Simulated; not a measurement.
# IBi3O4, a composed functional: a self-consistent calculation at fixed positions

Program: an electronic-structure code (development build), plane waves with its own PAW datasets. The cell is a known structure type with other elements put in, then strained and with its atoms displaced. It was generated, and needn't be a real material.

## Input

Lengths are in Å, energies in eV and positions fractional. Keys for the starting density, mixing and convergence are left out.

```yaml
crystal:
  lattice:
    - [3.922586, -0.043245, -0.009667]
    - [-0.043245, 3.939176, 0.009527]
    - [-0.02371, 0.023367, 9.77559]
  atoms:
    - { symbol: I, position: [0.945281, 0.946267, 0.496479] }
    - { symbol: Bi, position: [0.452137, 0.463598, 0.730735] }
    - { symbol: Bi, position: [0.505668, 0.470089, 0.256471] }
    - { symbol: Bi, position: [0.012112, 0.976041, 0.002992] }
    - { symbol: O, position: [0.500422, 0.040125, 0.858789] }
    - { symbol: O, position: [0.983295, 0.524357, 0.882343] }
    - { symbol: O, position: [0.497457, 0.009659, 0.143409] }
    - { symbol: O, position: [0.02301, 0.521151, 0.119525] }
kpoints:
  mp_grid: { grid: [5, 5, 2], shift: [0.0, 0.0, 0.5] }
magnetization:
  spin_polarized: false
scf:
  occupations: { method: fermi_dirac, width: 0.1482 }
  lower_state_search: "off"
hamiltonian:
  pseudopotentials: { kind: paw }
  xc: { exchange: r2scan, correlation: pbe }
basis:
  ecutwfc: 500
```

## Result

- Free energy: -47027.3722 eV per cell, -5878.4215 eV per atom (its zero depends on the PAW datasets)
- Energy extrapolated to zero smearing: -47027.3575 eV per cell
- Valence electrons: 86
- k-points at the start of the run: 25
- Spin: not polarised

Electrons near each atom are the smooth valence density's integral over a sphere (radii in Å: I 1.40, Bi 1.40, O 0.95). The spheres may overlap, only waves up to 11 Å⁻¹ are summed, and the values aren't ionic charges.

| Atom | Electrons |
|---|---|
| I 1 | 15.14 |
| Bi 2 | 12.59 |
| Bi 3 | 12.62 |
| Bi 4 | 12.81 |
| O 5 | 5.70 |
| O 6 | 5.68 |
| O 7 | 5.73 |
| O 8 | 5.73 |

Long-wave Fourier components of the smooth valence density, as its integral over the cell times exp(-iG·r), in electrons:

| h k l | d, Å | Re | Im |
|---|---|---|---|
| 0 0 1 | 9.775 | 11.6 | -0.79 |
| 0 0 2 | 4.888 | 1.43 | -1.52 |
| 0 1 0 | 3.938 | 2.15 | 1.36 |
| 1 0 0 | 3.922 | 2.22 | 0.59 |
| 0 1 1 | 3.659 | -0.23 | -2.60 |
| 0 1 -1 | 3.647 | -2.47 | -1.80 |
| 1 0 -1 | 3.646 | -1.31 | -4.59 |
| 1 0 1 | 3.634 | 3.11 | -4.45 |
| 0 0 3 | 3.259 | -12.7 | -0.39 |
| 0 1 2 | 3.074 | 30.8 | 9.38 |
| 1 0 -2 | 3.066 | 37.9 | 3.61 |
| 0 1 -2 | 3.060 | 30.0 | 6.83 |
| 1 0 2 | 3.052 | 33.7 | 6.14 |
| 1 -1 0 | 2.810 | 14.0 | -5.08 |

This state isn't known to be the ground state.
